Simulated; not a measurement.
# La2O2I2, PBE: a self-consistent calculation at fixed positions

Program: an electronic-structure code (development build), plane waves with its own PAW datasets. The cell is a slab in vacuum. It was generated, and needn't be a real material.

## Input

Lengths are in Å, energies in eV and positions fractional. Keys for the starting density, mixing and convergence are left out.

```yaml
crystal:
  lattice:
    - [4.206439, 0.0, 0.0]
    - [-0.133408, 9.209528, 0.0]
    - [0.0, 0.0, 18.77278531]
  atoms:
    - { symbol: La, position: [0.459836, 0.185065, 0.46043093] }
    - { symbol: La, position: [0.04061, 0.848243, 0.55130086] }
    - { symbol: O, position: [0.017806, 0.00394, 0.45294637] }
    - { symbol: O, position: [0.463189, 0.979153, 0.56436893] }
    - { symbol: I, position: [0.578016, 0.679199, 0.43563108] }
    - { symbol: I, position: [0.041555, 0.349771, 0.55933299] }
kpoints:
  mp_grid: { grid: [4, 2, 1], shift: [0.5, 0.5, 0.0] }
magnetization:
  spin_polarized: false
scf:
  occupations: { method: fermi_dirac }
hamiltonian:
  pseudopotentials: { kind: paw }
  xc: pbe
basis:
  ecutwfc: 420
```

## Result

- Free energy: -28667.8730 eV per cell, -4777.9788 eV per atom (its zero depends on the PAW datasets)
- Energy extrapolated to zero smearing: -28667.8728 eV per cell
- Valence electrons: 68
- k-points at the start of the run: 4
- Spin: not polarised

Electrons near each atom are the smooth valence density's integral over a sphere (radii in Å: La 1.40, O 0.95, I 1.40). The spheres may overlap, only waves up to 11 Å⁻¹ are summed, and the values aren't ionic charges.

| Atom | Electrons |
|---|---|
| La 1 | 8.09 |
| La 2 | 8.29 |
| O 3 | 5.52 |
| O 4 | 5.58 |
| I 5 | 15.10 |
| I 6 | 15.14 |

Long-wave Fourier components of the smooth valence density, as its integral over the cell times exp(-iG·r), in electrons:

| h k l | d, Å | Re | Im |
|---|---|---|---|
| 0 0 1 | 18.773 | -62.7 | 0.85 |
| 0 0 2 | 9.386 | 48.2 | -1.44 |
| 0 1 0 | 9.210 | 4.91 | 1.33 |
| 0 1 1 | 8.268 | 0.97 | -0.13 |
| 0 1 -1 | 8.268 | -10.7 | -1.58 |
| 0 1 2 | 6.574 | -5.45 | -1.43 |
| 0 1 -2 | 6.574 | 14.9 | 0.66 |
| 0 0 3 | 6.258 | -28.5 | 1.59 |
| 0 1 3 | 5.176 | 7.72 | 2.64 |
| 0 1 -3 | 5.176 | -16.3 | 1.18 |
| 0 0 4 | 4.693 | 8.20 | -1.25 |
| 0 2 0 | 4.605 | -8.26 | 4.90 |
| 0 2 1 | 4.472 | -4.78 | -1.89 |
| 0 2 -1 | 4.472 | 19.9 | -7.14 |

This state isn't known to be the ground state.
